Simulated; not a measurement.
# F12Cu2Sn2, PBE +U: a self-consistent calculation at fixed positions

Program: an electronic-structure code (development build), plane waves with its own PAW datasets. The cell is a known structure type with other elements put in, at an estimated volume. It was generated, and needn't be a real material.

## Input

Lengths are in Å, energies in eV and positions fractional. Keys for the starting density, mixing and convergence are left out.

```yaml
crystal:
  lattice:
    - [2.65883879, 1.53508336, 4.73007843]
    - [-2.65883778, 4.60524908, 0.0]
    - [7.97651435, -1.53508336, -4.73007843]
  atoms:
    - { symbol: F, position: [0.335, 0.981, 0.086] }
    - { symbol: F, position: [0.835, 0.981, 0.586] }
    - { symbol: F, position: [0.134, 0.191, 0.885] }
    - { symbol: F, position: [0.634, 0.191, 0.385] }
    - { symbol: F, position: [0.029, 0.579, 0.78] }
    - { symbol: F, position: [0.529, 0.579, 0.28] }
    - { symbol: F, position: [0.165, 0.019, 0.414] }
    - { symbol: F, position: [0.665, 0.019, 0.914] }
    - { symbol: F, position: [0.366, 0.809, 0.615] }
    - { symbol: F, position: [0.866, 0.809, 0.115] }
    - { symbol: F, position: [0.471, 0.421, 0.72] }
    - { symbol: F, position: [0.971, 0.421, 0.22] }
    - { symbol: Cu, position: [0.0, 0.5, 0.5], spin: 1.0 }
    - { symbol: Cu, position: [0.5, 0.5, 0.0], spin: 1.0 }
    - { symbol: Sn, position: [0.0, 0.0, 0.0] }
    - { symbol: Sn, position: [0.5, 0.0, 0.5] }
kpoints:
  mp_grid: { grid: [3, 4, 3], shift: [0.5, 0.0, 0.5] }
magnetization:
  spin_polarized: true
scf:
  occupations: { method: gaussian, width: 0.0419 }
hamiltonian:
  pseudopotentials: { kind: paw }
  xc: pbe
  hubbard:
    projectors: all-electron-ortho-atomic
    sites:
      - { species: Cu, l: d, u_eff: 2.81 }
      - { species: F, l: p, u_eff: 0.0 }
    v: [{ species: [Cu, F], l: [d, p], v: 1.51, r_cut: 2.895 }]
basis:
  ecutwfc: 420
```

## Result

- Free energy: -34994.4516 eV per cell, -2187.1532 eV per atom (its zero depends on the PAW datasets)
- Energy extrapolated to zero smearing: -34994.4516 eV per cell
- Valence electrons: 150
- k-points at the start of the run: 19
- Spin: collinear
- Total spin moment of the cell: about 2.0 μB

Electrons near each atom are the smooth valence density's integral over a sphere (radii in Å: F 0.96, Cu 1.40, Sn 1.40). The spheres may overlap, only waves up to 11 Å⁻¹ are summed, and the values aren't ionic charges. The spin moments are the program's own, from other spheres that don't overlap.

| Atom | Electrons | Spin moment, μB |
|---|---|---|
| F 1 | 6.65 | 0.04 |
| F 2 | 6.65 | 0.04 |
| F 3 | 6.64 | 0.10 |
| F 4 | 6.64 | 0.10 |
| F 5 | 6.65 | 0.03 |
| F 6 | 6.65 | 0.03 |
| F 7 | 6.65 | 0.04 |
| F 8 | 6.65 | 0.04 |
| F 9 | 6.64 | 0.10 |
| F 10 | 6.64 | 0.10 |
| F 11 | 6.65 | 0.03 |
| F 12 | 6.65 | 0.03 |
| Cu 13 | 17.51 | 0.65 |
| Cu 14 | 17.51 | 0.65 |
| Sn 15 | 12.58 | 0.00 |
| Sn 16 | 12.58 | 0.00 |

Long-wave Fourier components of the smooth valence density, as its integral over the cell times exp(-iG·r), in electrons:

| h k l | d, Å | Re | Im |
|---|---|---|---|
| 1 0 -1 | 4.730 | -11.5 | 0.00 |
| 0 1 0 | 4.380 | -0.13 | 0.00 |
| 1 0 1 | 4.380 | -0.19 | 0.00 |
| 0 1 -2 | 4.380 | 0.03 | 0.00 |
| 1 1 -1 | 3.863 | 42.1 | 0.00 |
| 0 0 2 | 3.863 | 41.9 | 0.00 |
| 1 -1 1 | 3.863 | 41.9 | 0.00 |
| 1 -1 -1 | 2.810 | 50.0 | 0.00 |
| 2 0 0 | 2.810 | 50.2 | 0.00 |
| 1 1 -3 | 2.810 | 50.2 | 0.00 |
| 1 1 1 | 2.659 | 14.7 | 0.00 |
| 0 2 -2 | 2.659 | 14.7 | 0.00 |
| 1 -1 3 | 2.659 | 14.7 | 0.00 |
| 2 1 -2 | 2.416 | -21.9 | 0.00 |

This state isn't known to be the ground state.
